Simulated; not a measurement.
# Ga2Te4Si2, r2SCAN: a self-consistent calculation at fixed positions

Program: an electronic-structure code (development build), plane waves with its own PAW datasets. The cell is a known structure type with other elements put in, at an estimated volume, with no exact symmetry. It was generated, and needn't be a real material.

## Input

Lengths are in Å, energies in eV and positions fractional. Keys for the starting density, mixing and convergence are left out.

```yaml
crystal:
  lattice:
    - [0.00250913, -0.14058031, 6.6735887]
    - [4.08989799, -4.17650849, 3.4246384]
    - [3.9998876, 4.08900623, -3.42155778]
  atoms:
    - { symbol: Ga, position: [0.728233, 0.477783, 0.48129] }
    - { symbol: Ga, position: [0.265055, 0.506492, 0.517578] }
    - { symbol: Te, position: [0.666662, 0.503444, 0.832448] }
    - { symbol: Te, position: [0.158719, 0.178794, 0.506756] }
    - { symbol: Te, position: [0.293754, 0.502967, 0.133678] }
    - { symbol: Te, position: [0.850393, 0.797989, 0.512225] }
    - { symbol: Si, position: [0.308502, 0.965256, 0.035269] }
    - { symbol: Si, position: [0.749594, 0.988161, 0.957748] }
kpoints:
  mp_grid: { grid: [4, 3, 3], shift: [0.0, 0.5, 0.5] }
magnetization:
  spin_polarized: false
scf:
  occupations: { method: gaussian, width: 0.1076 }
  lower_state_search: "off"
hamiltonian:
  pseudopotentials: { kind: paw }
  xc: r2scan
basis:
  ecutwfc: 500
```

## Result

- Free energy: -36834.5282 eV per cell, -4604.3160 eV per atom (its zero depends on the PAW datasets)
- Energy extrapolated to zero smearing: -36834.5185 eV per cell
- Valence electrons: 98
- k-points at the start of the run: 19
- Spin: not polarised

Electrons near each atom are the smooth valence density's integral over a sphere (radii in Å: Ga 1.40, Te 1.40, Si 1.40). The spheres may overlap, only waves up to 11 Å⁻¹ are summed, and the values aren't ionic charges.

| Atom | Electrons |
|---|---|
| Ga 1 | 12.32 |
| Ga 2 | 12.40 |
| Te 3 | 14.25 |
| Te 4 | 14.20 |
| Te 5 | 14.14 |
| Te 6 | 14.22 |
| Si 7 | 2.58 |
| Si 8 | 2.58 |

Long-wave Fourier components of the smooth valence density, as its integral over the cell times exp(-iG·r), in electrons:

| h k l | d, Å | Re | Im |
|---|---|---|---|
| 0 1 0 | 5.793 | -34.6 | 0.91 |
| 0 0 1 | 5.669 | -28.8 | 3.29 |
| 1 1 -1 | 5.263 | -0.10 | 1.45 |
| 1 1 0 | 5.146 | -0.53 | 0.73 |
| 1 0 -1 | 5.145 | -0.52 | -0.24 |
| 1 0 0 | 5.050 | 1.22 | -1.58 |
| 0 1 -1 | 4.059 | 2.73 | 2.02 |
| 0 1 1 | 4.044 | 1.46 | 0.38 |
| 2 1 -1 | 3.334 | 19.8 | 2.97 |
| 1 2 -1 | 3.261 | 33.6 | 3.66 |
| 1 2 0 | 3.229 | -32.6 | -3.55 |
| 1 1 -2 | 3.216 | -30.9 | 0.16 |
| 1 0 -2 | 3.185 | 32.9 | -0.89 |
| 1 -1 -1 | 3.177 | -27.9 | 0.34 |

This state isn't known to be the ground state.
